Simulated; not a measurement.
# Cu2Br4Se4, PBE: a self-consistent calculation at fixed positions

Program: an electronic-structure code (development build), plane waves with its own PAW datasets. The cell is a known structure type with other elements put in, at an estimated volume. It was generated, and needn't be a real material.

## Input

Lengths are in Å, energies in eV and positions fractional. Keys for the starting density, mixing and convergence are left out.

```yaml
crystal:
  lattice:
    - [6.58844435, 0.0, 0.0]
    - [3.29422218, -5.77403658, 0.0]
    - [2.60362258, 0.0, -6.50294847]
  atoms:
    - { symbol: Cu, position: [0.12712, 0.74576, 0.0] }
    - { symbol: Cu, position: [0.87288, 0.25424, 0.0] }
    - { symbol: Br, position: [0.98577, 0.5841, 0.76765] }
    - { symbol: Br, position: [0.43013, 0.5841, 0.23235] }
    - { symbol: Br, position: [0.01423, 0.4159, 0.23235] }
    - { symbol: Br, position: [0.56987, 0.4159, 0.76765] }
    - { symbol: Se, position: [0.8566, 0.0, 0.3304] }
    - { symbol: Se, position: [0.1434, 0.0, 0.6696] }
    - { symbol: Se, position: [0.65187, 0.0, 0.1345] }
    - { symbol: Se, position: [0.34813, 0.0, 0.8655] }
kpoints:
  mp_grid: { grid: [4, 3, 3], shift: [0.0, 0.5, 0.0] }
magnetization:
  spin_polarized: true
  magnetic_field: -153.21
scf:
  occupations: { method: cold, width: 0.0102 }
hamiltonian:
  pseudopotentials: { kind: paw }
  xc: pbe
basis:
  ecutwfc: 420
```

## Result

- Free energy: -46257.4571 eV per cell, -4625.7457 eV per atom (its zero depends on the PAW datasets)
- Energy extrapolated to zero smearing: -46257.4570 eV per cell
- Valence electrons: 130
- k-points at the start of the run: 19
- Spin: collinear
- Total spin moment of the cell: about -1.3 μB

Electrons near each atom are the smooth valence density's integral over a sphere (radii in Å: Cu 1.40, Br 1.40, Se 1.40). The spheres may overlap, only waves up to 11 Å⁻¹ are summed, and the values aren't ionic charges. The spin moments are the program's own, from other spheres that don't overlap.

| Atom | Electrons | Spin moment, μB |
|---|---|---|
| Cu 1 | 18.41 | -0.11 |
| Cu 2 | 18.41 | -0.11 |
| Br 3 | 5.98 | -0.06 |
| Br 4 | 5.98 | -0.06 |
| Br 5 | 5.98 | -0.06 |
| Br 6 | 5.98 | -0.06 |
| Se 7 | 14.92 | -0.10 |
| Se 8 | 14.92 | -0.10 |
| Se 9 | 14.92 | -0.10 |
| Se 10 | 14.92 | -0.10 |

Long-wave Fourier components of the smooth valence density, as its integral over the cell times exp(-iG·r), in electrons:

| h k l | d, Å | Re | Im |
|---|---|---|---|
| 0 0 1 | 6.503 | 43.2 | 0.00 |
| 0 1 0 | 5.774 | 36.2 | 0.00 |
| 1 0 0 | 5.405 | 26.2 | 0.00 |
| 1 1 0 | 5.405 | 26.2 | 0.00 |
| 1 0 1 | 5.052 | 35.3 | 0.00 |
| 1 1 1 | 5.052 | 35.3 | 0.00 |
| 0 1 1 | 4.318 | 2.14 | 0.00 |
| 0 1 -1 | 4.318 | 2.15 | 0.00 |
| 1 0 -1 | 3.614 | -21.5 | 0.00 |
| 1 1 -1 | 3.614 | -21.5 | 0.00 |
| 1 0 2 | 3.307 | 17.1 | 0.00 |
| 1 1 2 | 3.307 | 17.1 | 0.00 |
| 2 1 1 | 3.276 | 25.0 | 0.00 |
| 1 -1 0 | 3.258 | -22.5 | 0.00 |

This state isn't known to be the ground state.
